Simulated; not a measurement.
# Ag3Y3, BLYP: a self-consistent calculation at fixed positions

Program: an electronic-structure code (development build), plane waves with its own PAW datasets. The system is an isolated atom, molecule or cluster in a periodic box.

## Input

Lengths are in Å, energies in eV and positions fractional. Keys for the starting density, mixing and convergence are left out.

```yaml
crystal:
  lattice:
    - [15.593706, 0.0, 0.0]
    - [0.0, 13.969995, 0.0]
    - [0.0, 0.0, 14.500481]
  atoms:
    - { symbol: Ag, position: [0.50049141, 0.490964723, 0.474649004] }
    - { symbol: "Y", position: [0.477062261, 0.577867485, 0.661193593] }
    - { symbol: "Y", position: [0.540728231, 0.64832801, 0.338806407] }
    - { symbol: Ag, position: [0.684946221, 0.506652551, 0.343625863] }
    - { symbol: "Y", position: [0.647421452, 0.35167199, 0.478582356] }
    - { symbol: Ag, position: [0.315053779, 0.475500647, 0.604982187] }
kpoints:
  mp_grid: { grid: [1, 1, 1], shift: [0.0, 0.0, 0.0] }
magnetization:
  spin_polarized: false
scf:
  occupations: { method: fermi_dirac, width: 0.0173 }
  lower_state_search: "off"
hamiltonian:
  pseudopotentials: { kind: paw }
  xc: blyp
basis:
  ecutwfc: 420
```

## Result

- Free energy: -34392.7725 eV per cell, -5732.1287 eV per atom (its zero depends on the PAW datasets)
- Energy extrapolated to zero smearing: -34392.7692 eV per cell
- Valence electrons: 90
- k-points at the start of the run: 1
- Spin: not polarised

Electrons near each atom are the smooth valence density's integral over a sphere (radii in Å: Ag 1.40, Y 1.40). The spheres may overlap, only waves up to 11 Å⁻¹ are summed, and the values aren't ionic charges.

| Atom | Electrons |
|---|---|
| Ag 1 | 18.01 |
| Y 2 | 8.64 |
| Y 3 | 8.64 |
| Ag 4 | 17.98 |
| Y 5 | 8.64 |
| Ag 6 | 17.91 |

Long-wave Fourier components of the smooth valence density, as its integral over the cell times exp(-iG·r), in electrons:

| h k l | d, Å | Re | Im |
|---|---|---|---|
| 1 0 0 | 15.594 | -60.4 | 9.51 |
| 0 0 1 | 14.501 | -65.0 | -8.47 |
| 0 1 0 | 13.970 | -77.4 | 1.66 |
| 1 0 1 | 10.619 | 73.2 | 0.63 |
| 1 0 -1 | 10.619 | 15.6 | -9.72 |
| 1 1 0 | 10.405 | 52.6 | -10.8 |
| 1 -1 0 | 10.405 | 49.2 | 0.39 |
| 0 1 1 | 10.061 | 60.2 | 9.38 |
| 0 1 -1 | 10.061 | 52.3 | -1.50 |
| 1 1 1 | 8.454 | -70.3 | -1.14 |
| 1 1 -1 | 8.454 | -11.8 | 3.14 |
| 1 -1 1 | 8.454 | -59.2 | -2.07 |
| 1 -1 -1 | 8.454 | -11.2 | 3.92 |
| 2 0 0 | 7.797 | 7.97 | -11.0 |

This state isn't known to be the ground state.
